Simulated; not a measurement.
# Zn2Ag2Ba2, PBE: a self-consistent calculation at fixed positions

Program: an electronic-structure code (development build), plane waves with its own PAW datasets. The cell is a known structure type with other elements put in, then strained and with its atoms displaced. It was generated, and needn't be a real material.

## Input

Lengths are in Å, energies in eV and positions fractional. Keys for the starting density, mixing and convergence are left out.

```yaml
crystal:
  lattice:
    - [4.672652, -0.002552, -0.055827]
    - [-2.338536, 3.995314, -0.010939]
    - [-0.11305, -0.090847, 9.405521]
  atoms:
    - { symbol: Zn, position: [0.330991, 0.674374, 0.763564] }
    - { symbol: Zn, position: [0.646352, 0.362494, 0.250857] }
    - { symbol: Ag, position: [0.319329, 0.66502, 0.255991] }
    - { symbol: Ag, position: [0.789937, 0.448459, 0.749937] }
    - { symbol: Ba, position: [0.97719, 0.004568, 5.2e-05] }
    - { symbol: Ba, position: [0.080948, 0.952545, 0.480509] }
kpoints:
  mp_grid: { grid: [5, 5, 2], shift: [0.0, 0.0, 0.0] }
magnetization:
  spin_polarized: false
scf:
  occupations: { method: fermi_dirac }
  lower_state_search: "off"
hamiltonian:
  pseudopotentials: { kind: paw }
  xc: pbe
basis:
  ecutwfc: 420
```

## Result

- Free energy: -33718.7307 eV per cell, -5619.7884 eV per atom (its zero depends on the PAW datasets)
- Energy extrapolated to zero smearing: -33718.6701 eV per cell
- Valence electrons: 82
- k-points at the start of the run: 26
- Spin: not polarised

Electrons near each atom are the smooth valence density's integral over a sphere (radii in Å: Zn 1.40, Ag 1.40, Ba 1.40). The spheres may overlap, only waves up to 11 Å⁻¹ are summed, and the values aren't ionic charges.

| Atom | Electrons |
|---|---|
| Zn 1 | 11.37 |
| Zn 2 | 11.20 |
| Ag 3 | 18.13 |
| Ag 4 | 18.20 |
| Ba 5 | 7.35 |
| Ba 6 | 7.37 |

Long-wave Fourier components of the smooth valence density, as its integral over the cell times exp(-iG·r), in electrons:

| h k l | d, Å | Re | Im |
|---|---|---|---|
| 0 0 1 | 9.402 | 0.29 | -1.11 |
| 0 0 2 | 4.701 | -40.1 | 4.53 |
| 1 -1 0 | 4.035 | -15.3 | -4.50 |
| 1 0 0 | 4.030 | -3.39 | -1.62 |
| 0 1 0 | 3.994 | -22.3 | 10.7 |
| 1 0 -1 | 3.746 | 12.3 | -7.64 |
| 1 -1 -1 | 3.723 | -5.38 | 7.74 |
| 0 1 -1 | 3.702 | -1.53 | 3.86 |
| 1 -1 1 | 3.693 | 7.88 | 1.15 |
| 1 0 1 | 3.664 | -11.2 | 12.9 |
| 0 1 1 | 3.650 | 1.87 | -6.20 |
| 0 0 3 | 3.134 | -0.30 | -1.12 |
| 1 0 -2 | 3.107 | 15.6 | -1.03 |
| 1 -1 -2 | 3.079 | 27.9 | 0.46 |

This state isn't known to be the ground state.
